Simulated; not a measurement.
# ScHg, a composed functional: a self-consistent calculation at fixed positions

Program: an electronic-structure code (development build), plane waves with its own PAW datasets. The cell matches entry 1522352 of the Crystallography Open Database, at 0.982 times its volume per atom.

## Input

Lengths are in Å, energies in eV and positions fractional. Keys for the starting density, mixing and convergence are left out.

```yaml
crystal:
  lattice:
    - [3.459175, 0.0, 0.0]
    - [0.0, 3.459175, 0.0]
    - [0.0, 0.0, 3.459175]
  atoms:
    - { symbol: Sc, position: [0.5, 0.5, 0.5] }
    - { symbol: Hg, position: [0.0, 0.0, 0.0] }
kpoints:
  mp_grid: { grid: [5, 5, 5], shift: [0.5, 0.5, 0.5] }
magnetization:
  spin_polarized: false
scf:
  occupations: { method: methfessel_paxton, width: 0.0276 }
  lower_state_search: "off"
hamiltonian:
  pseudopotentials: { kind: paw }
  xc: { exchange: r2scan, correlation: pbe }
basis:
  ecutwfc: 500
```

## Result

- Free energy: -15967.3929 eV per cell, -7983.6965 eV per atom (its zero depends on the PAW datasets)
- Energy extrapolated to zero smearing: -15967.3926 eV per cell
- Valence electrons: 31
- k-points at the start of the run: 10
- Spin: not polarised

Electrons near each atom are the smooth valence density's integral over a sphere (radii in Å: Sc 1.40, Hg 1.40). The spheres may overlap, only waves up to 11 Å⁻¹ are summed, and the values aren't ionic charges.

| Atom | Electrons |
|---|---|
| Sc 1 | 9.43 |
| Hg 2 | 18.79 |

Long-wave Fourier components of the smooth valence density, as its integral over the cell times exp(-iG·r), in electrons:

| h k l | d, Å | Re | Im |
|---|---|---|---|
| 0 0 1 | 3.459 | 6.97 | 0.00 |
| 0 1 0 | 3.459 | 6.97 | 0.00 |
| 1 0 0 | 3.459 | 6.97 | 0.00 |
| 0 1 1 | 2.446 | 15.3 | 0.00 |
| 0 1 -1 | 2.446 | 15.3 | 0.00 |
| 1 0 1 | 2.446 | 15.3 | 0.00 |
| 1 0 -1 | 2.446 | 15.3 | 0.00 |
| 1 1 0 | 2.446 | 15.3 | 0.00 |
| 1 -1 0 | 2.446 | 15.3 | 0.00 |
| 1 1 1 | 1.997 | 3.53 | 0.00 |
| 1 1 -1 | 1.997 | 3.53 | 0.00 |
| 1 -1 1 | 1.997 | 3.53 | 0.00 |
| 1 -1 -1 | 1.997 | 3.53 | 0.00 |
| 0 0 2 | 1.730 | 9.16 | 0.00 |

This state isn't known to be the ground state.
